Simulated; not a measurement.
# As2Zr2Se2, a composed functional: a self-consistent calculation at fixed positions

Program: an electronic-structure code (development build), plane waves with its own PAW datasets. The cell is a known structure type with other elements put in, at an estimated volume. It was generated, and needn't be a real material.

## Input

Lengths are in Å, energies in eV and positions fractional. Keys for the starting density, mixing and convergence are left out.

```yaml
crystal:
  lattice:
    - [3.742724, 0.0, 0.0]
    - [0.0, 3.742724, 0.0]
    - [0.0, 0.0, 8.357735]
  atoms:
    - { symbol: As, position: [0.0, 0.0, 0.0] }
    - { symbol: As, position: [0.5, 0.5, 0.0] }
    - { symbol: Zr, position: [0.0, 0.5, 0.268] }
    - { symbol: Zr, position: [0.5, 0.0, 0.732] }
    - { symbol: Se, position: [0.0, 0.5, 0.618] }
    - { symbol: Se, position: [0.5, 0.0, 0.382] }
kpoints:
  mp_grid: { grid: [5, 5, 2], shift: [0.0, 0.0, 0.0] }
magnetization:
  spin_polarized: false
scf:
  occupations: { method: fermi_dirac }
  lower_state_search: "off"
hamiltonian:
  pseudopotentials: { kind: paw }
  xc: { exchange: b88, correlation: pbe }
total_charge: 1
basis:
  ecutwfc: 420
```

## Result

- Free energy: -29110.8415 eV per cell, -4851.8069 eV per atom (its zero depends on the PAW datasets)
- Energy extrapolated to zero smearing: -29110.8135 eV per cell
- Valence electrons: 85
- k-points at the start of the run: 12
- Spin: not polarised

Electrons near each atom are the smooth valence density's integral over a sphere (radii in Å: As 1.40, Zr 1.40, Se 1.40). The spheres may overlap, only waves up to 11 Å⁻¹ are summed, and the values aren't ionic charges.

| Atom | Electrons |
|---|---|
| As 1 | 14.17 |
| As 2 | 14.17 |
| Zr 3 | 9.83 |
| Zr 4 | 9.83 |
| Se 5 | 15.09 |
| Se 6 | 15.09 |

Long-wave Fourier components of the smooth valence density, as its integral over the cell times exp(-iG·r), in electrons:

| h k l | d, Å | Re | Im |
|---|---|---|---|
| 0 0 1 | 8.358 | 3.50 | 0.00 |
| 0 0 2 | 4.179 | 10.6 | 0.00 |
| 0 1 1 | 3.416 | 0.00 | -2.57 |
| 0 1 -1 | 3.416 | 0.00 | 2.57 |
| 1 0 1 | 3.416 | 0.00 | 2.57 |
| 1 0 -1 | 3.416 | 0.00 | -2.57 |
| 0 1 2 | 2.788 | 0.00 | 18.3 |
| 0 1 -2 | 2.788 | 0.00 | -18.3 |
| 1 0 2 | 2.788 | 0.00 | -18.3 |
| 1 0 -2 | 2.788 | 0.00 | 18.3 |
| 0 0 3 | 2.786 | 35.1 | 0.00 |
| 1 1 0 | 2.647 | -11.5 | 0.00 |
| 1 -1 0 | 2.647 | -11.5 | 0.00 |
| 1 1 1 | 2.523 | 32.9 | 0.00 |

This state isn't known to be the ground state.
